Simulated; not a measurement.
# Si2Pt2Th, PBE: a self-consistent calculation at fixed positions

Program: an electronic-structure code (development build), plane waves with its own PAW datasets. The cell is disordered. It was generated, and needn't be a real material.

## Input

Lengths are in Å, energies in eV and positions fractional. Keys for the starting density, mixing and convergence are left out.

```yaml
crystal:
  lattice:
    - [4.481038, 0.598264, -0.126466]
    - [-0.822738, 4.221984, 0.958545]
    - [0.147755, 0.679493, 4.729399]
  atoms:
    - { symbol: Si, position: [0.742993, 0.960829, 0.239373] }
    - { symbol: Si, position: [0.139063, 0.041627, 0.924761] }
    - { symbol: Pt, position: [0.704222, 0.275019, 0.728217] }
    - { symbol: Pt, position: [0.123873, 0.777654, 0.574642] }
    - { symbol: Th, position: [0.370399, 0.453444, 0.192263] }
kpoints:
  mp_grid: { grid: [4, 5, 4], shift: [0.5, 0.0, 0.5] }
magnetization:
  spin_polarized: false
scf:
  occupations: { method: fermi_dirac }
  lower_state_search: "off"
hamiltonian:
  pseudopotentials: { kind: paw }
  xc: pbe
basis:
  ecutwfc: 420
```

## Result

- Free energy: -39552.3542 eV per cell, -7910.4708 eV per atom (its zero depends on the PAW datasets)
- Energy extrapolated to zero smearing: -39552.3146 eV per cell
- Valence electrons: 56
- k-points at the start of the run: 40
- Spin: not polarised

Electrons near each atom are the smooth valence density's integral over a sphere (radii in Å: Si 1.40, Pt 1.40, Th 1.40). The spheres may overlap, only waves up to 11 Å⁻¹ are summed, and the values aren't ionic charges.

| Atom | Electrons |
|---|---|
| Si 1 | 3.91 |
| Si 2 | 4.07 |
| Pt 3 | 17.21 |
| Pt 4 | 17.25 |
| Th 5 | 8.83 |

Long-wave Fourier components of the smooth valence density, as its integral over the cell times exp(-iG·r), in electrons:

| h k l | d, Å | Re | Im |
|---|---|---|---|
| 1 0 0 | 4.508 | 2.59 | -0.93 |
| 0 0 1 | 4.481 | -9.93 | 12.7 |
| 0 1 0 | 4.123 | -1.86 | -1.89 |
| 0 1 1 | 3.753 | 3.98 | -7.51 |
| 1 0 1 | 3.255 | -15.9 | 7.64 |
| 1 -1 0 | 3.166 | -11.8 | -11.7 |
| 1 0 -1 | 3.106 | 1.35 | 0.18 |
| 1 1 0 | 2.933 | 21.0 | 10.9 |
| 1 -1 -1 | 2.929 | -2.87 | 23.6 |
| 1 1 1 | 2.842 | -7.99 | 7.87 |
| 0 1 -1 | 2.615 | -6.07 | -8.84 |
| 1 -1 1 | 2.340 | 13.8 | -4.30 |
| 0 1 2 | 2.339 | 7.41 | 13.3 |
| 2 0 0 | 2.254 | -6.80 | -10.5 |

This state isn't known to be the ground state.
